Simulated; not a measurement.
# NaBiCs2Cl6, HSE06: a self-consistent calculation at fixed positions

Program: an electronic-structure code (development build), plane waves with its own PAW datasets. The cell matches entry 4002957 of the Crystallography Open Database, at 0.992 times its volume per atom.

## Input

Lengths are in Å, energies in eV and positions fractional. Keys for the starting density, mixing and convergence are left out.

```yaml
crystal:
  lattice:
    - [0.0, 5.406225, 5.406225]
    - [5.406225, 0.0, 5.406225]
    - [5.406225, 5.406225, 0.0]
  atoms:
    - { symbol: Na, position: [0.0, 0.0, 0.0] }
    - { symbol: Bi, position: [0.5, 0.5, 0.5] }
    - { symbol: Cs, position: [0.25, 0.25, 0.25] }
    - { symbol: Cs, position: [0.75, 0.75, 0.75] }
    - { symbol: Cl, position: [0.7477, 0.2523, 0.2523] }
    - { symbol: Cl, position: [0.2523, 0.7477, 0.2523] }
    - { symbol: Cl, position: [0.2523, 0.7477, 0.7477] }
    - { symbol: Cl, position: [0.7477, 0.2523, 0.7477] }
    - { symbol: Cl, position: [0.2523, 0.2523, 0.7477] }
    - { symbol: Cl, position: [0.7477, 0.7477, 0.2523] }
kpoints:
  mp_grid: { grid: [2, 2, 2], shift: [0, 0, 0] }
magnetization:
  spin_polarized: false
scf:
  occupations: { method: fermi_dirac }
hamiltonian:
  pseudopotentials: { kind: paw }
  xc: hse06
basis:
  ecutwfc: 420
```

## Result

The hybrid ran on the mesh above. Its free energy and density were then corrected to a 3×3×3 mesh, by adding the change that a PBE run showed between the two meshes.

- Free energy: -31735.7610 eV per cell, -3173.5761 eV per atom (its zero depends on the PAW datasets)
- Valence electrons: 84
- k-points at the start of the run: 3
- Spin: not polarised

Electrons near each atom are the smooth valence density's integral over a sphere (radii in Å: Na 1.40, Bi 1.40, Cs 1.40, Cl 1.28). The spheres may overlap, only waves up to 11 Å⁻¹ are summed, and the values aren't ionic charges.

| Atom | Electrons |
|---|---|
| Na 1 | 8.29 |
| Bi 2 | 12.55 |
| Cs 3 | 6.68 |
| Cs 4 | 6.68 |
| Cl 5 | 6.24 |
| Cl 6 | 6.24 |
| Cl 7 | 6.24 |
| Cl 8 | 6.24 |
| Cl 9 | 6.24 |
| Cl 10 | 6.24 |

Long-wave Fourier components of the smooth valence density, as its integral over the cell times exp(-iG·r), in electrons:

| h k l | d, Å | Re | Im |
|---|---|---|---|
| 0 0 1 | 6.243 | -4.78 | 0.00 |
| 0 1 0 | 6.243 | -4.78 | 0.00 |
| 1 0 0 | 6.243 | -4.78 | 0.00 |
| 1 1 1 | 6.243 | -4.78 | 0.00 |
| 0 1 1 | 5.406 | 18.9 | 0.00 |
| 1 0 1 | 5.406 | 18.9 | 0.00 |
| 1 1 0 | 5.406 | 18.9 | 0.00 |
| 0 1 -1 | 3.823 | 16.2 | 0.00 |
| 1 0 -1 | 3.823 | 16.2 | 0.00 |
| 1 1 2 | 3.823 | 16.2 | 0.00 |
| 1 -1 0 | 3.823 | 16.2 | 0.00 |
| 1 2 1 | 3.823 | 16.2 | 0.00 |
| 2 1 1 | 3.823 | 16.2 | 0.00 |
| 0 1 2 | 3.260 | -1.48 | 0.00 |

This state isn't known to be the ground state.
